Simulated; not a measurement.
# P2Mn4, revPBE: a self-consistent calculation at fixed positions

Program: an electronic-structure code (development build), plane waves with its own PAW datasets. The cell is a known structure type with other elements put in, at an estimated volume. It was generated, and needn't be a real material.

## Input

Lengths are in Å, energies in eV and positions fractional. Keys for the starting density, mixing and convergence are left out.

```yaml
crystal:
  lattice:
    - [0.0, 3.52034, 3.52034]
    - [3.52034, 0.0, 3.52034]
    - [3.52034, 3.52034, 0.0]
  atoms:
    - { symbol: P, position: [0.0, 0.0, 0.0] }
    - { symbol: P, position: [0.25, 0.25, 0.25] }
    - { symbol: Mn, position: [0.625, 0.625, 0.625] }
    - { symbol: Mn, position: [0.125, 0.625, 0.625] }
    - { symbol: Mn, position: [0.625, 0.625, 0.125] }
    - { symbol: Mn, position: [0.625, 0.125, 0.625] }
kpoints:
  mp_grid: { grid: [5, 5, 5], shift: [0.0, 0.0, 0.0] }
magnetization:
  spin_polarized: false
scf:
  occupations: { method: gaussian, width: 0.1533 }
  lower_state_search: "off"
hamiltonian:
  pseudopotentials: { kind: paw }
  xc: revpbe
basis:
  ecutwfc: 420
```

## Result

- Free energy: -17120.5378 eV per cell, -2853.4230 eV per atom (its zero depends on the PAW datasets)
- Energy extrapolated to zero smearing: -17120.4723 eV per cell
- Valence electrons: 70
- k-points at the start of the run: 10
- Spin: not polarised

Electrons near each atom are the smooth valence density's integral over a sphere (radii in Å: P 1.39, Mn 1.40). The spheres may overlap, only waves up to 11 Å⁻¹ are summed, and the values aren't ionic charges.

| Atom | Electrons |
|---|---|
| P 1 | 4.14 |
| P 2 | 4.14 |
| Mn 3 | 14.63 |
| Mn 4 | 14.63 |
| Mn 5 | 14.63 |
| Mn 6 | 14.63 |

Long-wave Fourier components of the smooth valence density, as its integral over the cell times exp(-iG·r), in electrons:

| h k l | d, Å | Re | Im |
|---|---|---|---|
| 0 0 1 | 4.065 | -14.3 | 14.3 |
| 0 1 0 | 4.065 | -14.3 | 14.3 |
| 1 0 0 | 4.065 | -14.3 | 14.3 |
| 1 1 1 | 4.065 | -14.3 | -14.3 |
| 1 2 1 | 2.489 | 2.05 | 0.00 |
| 2 1 1 | 2.489 | 2.05 | 0.00 |
| 0 1 -1 | 2.489 | 2.05 | 0.00 |
| 1 0 -1 | 2.489 | 2.05 | 0.00 |
| 1 1 2 | 2.489 | 2.05 | 0.00 |
| 1 -1 0 | 2.489 | 2.05 | 0.00 |
| 0 2 1 | 2.123 | 11.6 | 11.6 |
| 1 2 2 | 2.123 | 11.6 | -11.6 |
| 2 0 1 | 2.123 | 11.6 | 11.6 |
| 2 1 2 | 2.123 | 11.6 | -11.6 |

This state isn't known to be the ground state.
